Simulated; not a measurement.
# Ge8Na4Li4, a composed functional: a self-consistent calculation at fixed positions

Program: an electronic-structure code (development build), plane waves with its own PAW datasets. The cell is a known structure type with other elements put in, then strained and with its atoms displaced. It was generated, and needn't be a real material.

## Input

Lengths are in Å, energies in eV and positions fractional. Keys for the starting density, mixing and convergence are left out.

```yaml
crystal:
  lattice:
    - [7.57531, -0.07792, -0.202851]
    - [-0.038344, 3.723333, 0.03274]
    - [-0.27663, 0.090729, 10.347988]
  atoms:
    - { symbol: Ge, position: [0.245004, 0.268833, 0.068128] }
    - { symbol: Ge, position: [0.278858, 0.746836, 0.564431] }
    - { symbol: Ge, position: [0.69123, 0.288904, 0.4058] }
    - { symbol: Ge, position: [0.7929, 0.788732, 0.927261] }
    - { symbol: Ge, position: [0.182351, 0.254867, 0.685659] }
    - { symbol: Ge, position: [0.334119, 0.784187, 0.155101] }
    - { symbol: Ge, position: [0.667732, 0.333853, 0.830691] }
    - { symbol: Ge, position: [0.83806, 0.751222, 0.341233] }
    - { symbol: Na, position: [0.098775, 0.255395, 0.3723] }
    - { symbol: Na, position: [0.375894, 0.782975, 0.870927] }
    - { symbol: Na, position: [0.634347, 0.286744, 0.130995] }
    - { symbol: Na, position: [0.875682, 0.73191, 0.619202] }
    - { symbol: Li, position: [0.490577, 0.272831, 0.611948] }
    - { symbol: Li, position: [0.017322, 0.75808, 0.090326] }
    - { symbol: Li, position: [0.008329, 0.260638, 0.873932] }
    - { symbol: Li, position: [0.465115, 0.733997, 0.391306] }
kpoints:
  mp_grid: { grid: [3, 5, 2], shift: [0.5, 0.5, 0.0] }
magnetization:
  spin_polarized: false
scf:
  occupations: { method: gaussian, width: 0.0155 }
  lower_state_search: "off"
hamiltonian:
  pseudopotentials: { kind: paw }
  xc:
    exchange: { pbe: { weight: 1.0, kappa: 0.613, mu: 0.2628 } }
    correlation: lyp
basis:
  ecutwfc: 420
```

## Result

- Free energy: -41266.6226 eV per cell, -2579.1639 eV per atom (its zero depends on the PAW datasets)
- Energy extrapolated to zero smearing: -41266.6226 eV per cell
- Valence electrons: 160
- k-points at the start of the run: 16
- Spin: not polarised

Electrons near each atom are the smooth valence density's integral over a sphere (radii in Å: Ge 1.40, Na 1.40, Li 1.40). The spheres may overlap, only waves up to 11 Å⁻¹ are summed, and the values aren't ionic charges.

| Atom | Electrons |
|---|---|
| Ge 1 | 13.52 |
| Ge 2 | 13.22 |
| Ge 3 | 13.34 |
| Ge 4 | 13.36 |
| Ge 5 | 13.17 |
| Ge 6 | 13.49 |
| Ge 7 | 13.27 |
| Ge 8 | 13.28 |
| Na 9 | 8.38 |
| Na 10 | 8.39 |
| Na 11 | 8.38 |
| Na 12 | 8.34 |
| Li 13 | 3.02 |
| Li 14 | 3.05 |
| Li 15 | 3.06 |
| Li 16 | 3.02 |

Long-wave Fourier components of the smooth valence density, as its integral over the cell times exp(-iG·r), in electrons:

| h k l | d, Å | Re | Im |
|---|---|---|---|
| 0 0 1 | 10.336 | 1.80 | -0.01 |
| 1 0 0 | 7.566 | -2.69 | -1.66 |
| 1 0 -1 | 6.266 | -14.5 | -2.81 |
| 1 0 1 | 5.956 | -8.73 | -0.15 |
| 0 0 2 | 5.168 | 5.27 | 4.50 |
| 1 0 -2 | 4.377 | 48.8 | -6.01 |
| 1 0 2 | 4.165 | -48.8 | 0.45 |
| 2 0 0 | 3.783 | -51.6 | 4.05 |
| 0 1 0 | 3.722 | -6.74 | 1.36 |
| 2 0 -1 | 3.615 | -7.72 | 6.21 |
| 0 1 1 | 3.521 | 5.11 | -3.94 |
| 2 0 1 | 3.493 | -1.31 | 1.23 |
| 0 1 -1 | 3.484 | 1.53 | 0.60 |
| 0 0 3 | 3.445 | 2.01 | -7.97 |

This state isn't known to be the ground state.
